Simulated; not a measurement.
# Sb4Cl4Hg6, a composed functional: a self-consistent calculation at fixed positions

Program: an electronic-structure code (development build), plane waves with its own PAW datasets. The cell is a known structure type with other elements put in, at an estimated volume, with no exact symmetry. It was generated, and needn't be a real material.

## Input

Lengths are in Å, energies in eV and positions fractional. Keys for the starting density, mixing and convergence are left out.

```yaml
crystal:
  lattice:
    - [-4.58522538, 4.1338376, 4.60094889]
    - [4.6164812, -4.42496612, 4.92333323]
    - [4.68493443, 4.52467517, -4.89207842]
  atoms:
    - { symbol: Sb, position: [0.56196, 0.538636, 0.548156] }
    - { symbol: Sb, position: [0.508811, 0.990867, 0.97505] }
    - { symbol: Sb, position: [0.949661, 0.486274, 0.996177] }
    - { symbol: Sb, position: [0.997934, 0.972427, 0.504822] }
    - { symbol: Cl, position: [0.063226, 0.021993, 0.043719] }
    - { symbol: Cl, position: [0.500185, 0.982329, 0.433177] }
    - { symbol: Cl, position: [0.454317, 0.523931, 0.017704] }
    - { symbol: Cl, position: [0.991062, 0.476599, 0.486997] }
    - { symbol: Hg, position: [0.273533, 0.561771, 0.293868] }
    - { symbol: Hg, position: [0.760116, 0.976783, 0.19914] }
    - { symbol: Hg, position: [0.28775, 0.249619, 0.53848] }
    - { symbol: Hg, position: [0.157234, 0.719844, 0.920402] }
    - { symbol: Hg, position: [0.525334, 0.269323, 0.258909] }
    - { symbol: Hg, position: [0.933299, 0.179576, 0.723478] }
kpoints:
  mp_grid: { grid: [3, 3, 3], shift: [0.0, 0.0, 0.0] }
magnetization:
  spin_polarized: false
scf:
  occupations: { method: fermi_dirac, width: 0.0247 }
  lower_state_search: "off"
hamiltonian:
  pseudopotentials: { kind: paw }
  xc:
    exchange: { pbe: { weight: 1.0, kappa: 1.132, mu: 0.1878 } }
    correlation: pbesol
basis:
  ecutwfc: 420
```

## Result

- Free energy: -112885.3938 eV per cell, -8063.2424 eV per atom (its zero depends on the PAW datasets)
- Energy extrapolated to zero smearing: -112885.3842 eV per cell
- Valence electrons: 208
- k-points at the start of the run: 14
- Spin: not polarised

Electrons near each atom are the smooth valence density's integral over a sphere (radii in Å: Sb 1.40, Cl 1.28, Hg 1.40). The spheres may overlap, only waves up to 11 Å⁻¹ are summed, and the values aren't ionic charges.

| Atom | Electrons |
|---|---|
| Sb 1 | 13.35 |
| Sb 2 | 13.71 |
| Sb 3 | 13.33 |
| Sb 4 | 13.53 |
| Cl 5 | 6.18 |
| Cl 6 | 6.19 |
| Cl 7 | 6.14 |
| Cl 8 | 6.16 |
| Hg 9 | 18.84 |
| Hg 10 | 19.15 |
| Hg 11 | 18.68 |
| Hg 12 | 18.65 |
| Hg 13 | 18.79 |
| Hg 14 | 18.85 |

Long-wave Fourier components of the smooth valence density, as its integral over the cell times exp(-iG·r), in electrons:

| h k l | d, Å | Re | Im |
|---|---|---|---|
| 0 1 0 | 6.674 | 3.48 | -20.1 |
| 1 0 -1 | 6.623 | 4.72 | -26.8 |
| 0 1 -1 | 6.611 | 3.28 | 27.6 |
| 0 0 1 | 6.404 | -4.17 | -20.1 |
| 1 -1 0 | 6.261 | -0.47 | 20.3 |
| 1 0 0 | 6.201 | 2.86 | -15.7 |
| 1 1 -1 | 4.755 | -52.1 | 3.40 |
| 1 -1 -1 | 4.650 | -54.0 | -1.24 |
| 1 -1 1 | 4.322 | -47.7 | -0.24 |
| 1 1 -2 | 3.897 | -15.8 | -29.7 |
| 0 2 -1 | 3.885 | -4.45 | 28.1 |
| 1 0 -2 | 3.825 | -15.0 | -21.0 |
| 1 -2 0 | 3.782 | 16.0 | 33.9 |
| 0 1 1 | 3.759 | 5.99 | 27.1 |

This state isn't known to be the ground state.
